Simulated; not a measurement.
# AuZn2Cu, a composed functional +U: a self-consistent calculation at fixed positions

Program: an electronic-structure code (development build), plane waves with its own PAW datasets. The cell is disordered. It was generated, and needn't be a real material.

## Input

Lengths are in Å, energies in eV and positions fractional. Keys for the starting density, mixing and convergence are left out.

```yaml
crystal:
  lattice:
    - [3.884806, -0.029523, 0.363222]
    - [-0.010492, 4.21505, 0.879408]
    - [0.312768, -0.220295, 3.512944]
  atoms:
    - { symbol: Au, position: [0.365648, 0.609814, 0.03096] }
    - { symbol: Zn, position: [0.832941, 0.288194, 0.262063] }
    - { symbol: Zn, position: [0.303683, 0.149519, 0.706914] }
    - { symbol: Cu, position: [0.917269, 0.755467, 0.569399] }
kpoints:
  mp_grid: { grid: [5, 4, 5], shift: [0.5, 0.0, 0.0] }
magnetization:
  spin_polarized: false
scf:
  occupations: { method: fermi_dirac }
  lower_state_search: "off"
hamiltonian:
  pseudopotentials: { kind: paw }
  xc: { exchange: { rpw86: 0.25, b88: 0.75 }, correlation: pbe }
  hubbard:
    projectors: all-electron-ortho-atomic
    sites: [{ species: Cu, l: d, u_eff: 5.08 }]
basis:
  ecutwfc: 420
```

## Result

- Free energy: -26504.1737 eV per cell, -6626.0434 eV per atom (its zero depends on the PAW datasets)
- Energy extrapolated to zero smearing: -26504.1569 eV per cell
- Valence electrons: 62
- k-points at the start of the run: 51
- Spin: not polarised

Electrons near each atom are the smooth valence density's integral over a sphere (radii in Å: Au 1.40, Zn 1.40, Cu 1.40). The spheres may overlap, only waves up to 11 Å⁻¹ are summed, and the values aren't ionic charges.

| Atom | Electrons |
|---|---|
| Au 1 | 18.21 |
| Zn 2 | 11.67 |
| Zn 3 | 11.59 |
| Cu 4 | 18.81 |

Eigenvalues of the Hubbard occupation matrices (for one spin):

- Cu 4 3d: 0.98 0.99 0.99 0.99 1.00

Long-wave Fourier components of the smooth valence density, as its integral over the cell times exp(-iG·r), in electrons:

| h k l | d, Å | Re | Im |
|---|---|---|---|
| 0 1 0 | 4.262 | -7.32 | 8.38 |
| 1 0 0 | 3.837 | 6.20 | -3.19 |
| 0 0 1 | 3.440 | -4.33 | 3.71 |
| 0 1 1 | 2.885 | -16.4 | 4.98 |
| 1 -1 0 | 2.876 | 4.73 | -5.43 |
| 1 0 1 | 2.829 | -8.10 | -13.0 |
| 1 1 0 | 2.828 | 2.42 | 6.33 |
| 0 1 -1 | 2.508 | -2.98 | -11.5 |
| 1 1 1 | 2.480 | 8.63 | -24.9 |
| 1 0 -1 | 2.357 | -24.4 | -11.0 |
| 1 -1 1 | 2.251 | 7.40 | 32.4 |
| 1 -1 -1 | 2.164 | -19.1 | 5.65 |
| 0 2 0 | 2.131 | -18.4 | -10.0 |
| 1 1 -1 | 1.974 | 19.2 | 6.66 |

This state isn't known to be the ground state.
